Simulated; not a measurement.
# Au2S6Cs2, r2SCAN0: a self-consistent calculation at fixed positions

Program: an electronic-structure code (development build), plane waves with its own PAW datasets. The cell is a known structure type with other elements put in, at an estimated volume. It was generated, and needn't be a real material.

## Input

Lengths are in Å, energies in eV and positions fractional. Keys for the starting density, mixing and convergence are left out.

```yaml
crystal:
  lattice:
    - [0.0, 7.122358, 0.0]
    - [7.122358, 0.0, 0.0]
    - [3.561179, 3.561179, -5.198187]
  atoms:
    - { symbol: Au, position: [0.0, 0.0, 0.0] }
    - { symbol: Au, position: [0.5, 0.5, 0.0] }
    - { symbol: S, position: [0.2258, 0.2258, 0.0] }
    - { symbol: S, position: [0.2258, 0.7742, 0.0] }
    - { symbol: S, position: [0.7742, 0.7742, 0.0] }
    - { symbol: S, position: [0.7742, 0.2258, 0.0] }
    - { symbol: S, position: [0.7139, 0.7139, 0.5722] }
    - { symbol: S, position: [0.2861, 0.2861, 0.4278] }
    - { symbol: Cs, position: [0.75, 0.25, 0.5] }
    - { symbol: Cs, position: [0.25, 0.75, 0.5] }
kpoints:
  mp_grid: { grid: [2, 2, 2], shift: [0, 0, 0] }
magnetization:
  spin_polarized: false
scf:
  occupations: { method: cold, width: 0.0399 }
hamiltonian:
  pseudopotentials: { kind: paw }
  xc: r2scan0
basis:
  ecutwfc: 500
```

## Result

The hybrid ran on the mesh above. Its free energy and density were then corrected to a 3×3×4 mesh, by adding the change that an r2SCAN run showed between the two meshes.

- Free energy: -43123.5780 eV per cell, -4312.3578 eV per atom (its zero depends on the PAW datasets)
- Valence electrons: 92
- k-points at the start of the run: 4
- Spin: not polarised

Electrons near each atom are the smooth valence density's integral over a sphere (radii in Å: Au 1.40, S 1.32, Cs 1.40). The spheres may overlap, only waves up to 11 Å⁻¹ are summed, and the values aren't ionic charges.

| Atom | Electrons |
|---|---|
| Au 1 | 18.26 |
| Au 2 | 18.01 |
| S 3 | 5.19 |
| S 4 | 5.18 |
| S 5 | 5.19 |
| S 6 | 5.18 |
| S 7 | 5.23 |
| S 8 | 5.23 |
| Cs 9 | 6.69 |
| Cs 10 | 6.69 |

Long-wave Fourier components of the smooth valence density, as its integral over the cell times exp(-iG·r), in electrons:

| h k l | d, Å | Re | Im |
|---|---|---|---|
| 0 1 0 | 5.876 | 0.75 | 0.00 |
| 0 1 1 | 5.876 | 0.75 | 0.00 |
| 1 0 0 | 5.876 | 0.75 | 0.00 |
| 1 0 1 | 5.876 | 0.75 | 0.00 |
| 0 0 1 | 5.198 | 29.6 | 0.00 |
| 1 1 1 | 5.036 | 28.9 | 0.00 |
| 1 -1 0 | 5.036 | 29.0 | 0.00 |
| 1 1 0 | 3.617 | 29.1 | 0.00 |
| 1 1 2 | 3.617 | 29.1 | 0.00 |
| 1 -1 1 | 3.617 | 29.1 | 0.00 |
| 1 -1 -1 | 3.617 | 29.1 | 0.00 |
| 0 2 1 | 3.561 | 28.4 | 0.00 |
| 2 0 1 | 3.561 | 28.4 | 0.00 |
| 0 1 2 | 3.116 | 5.11 | 0.00 |

This state isn't known to be the ground state.
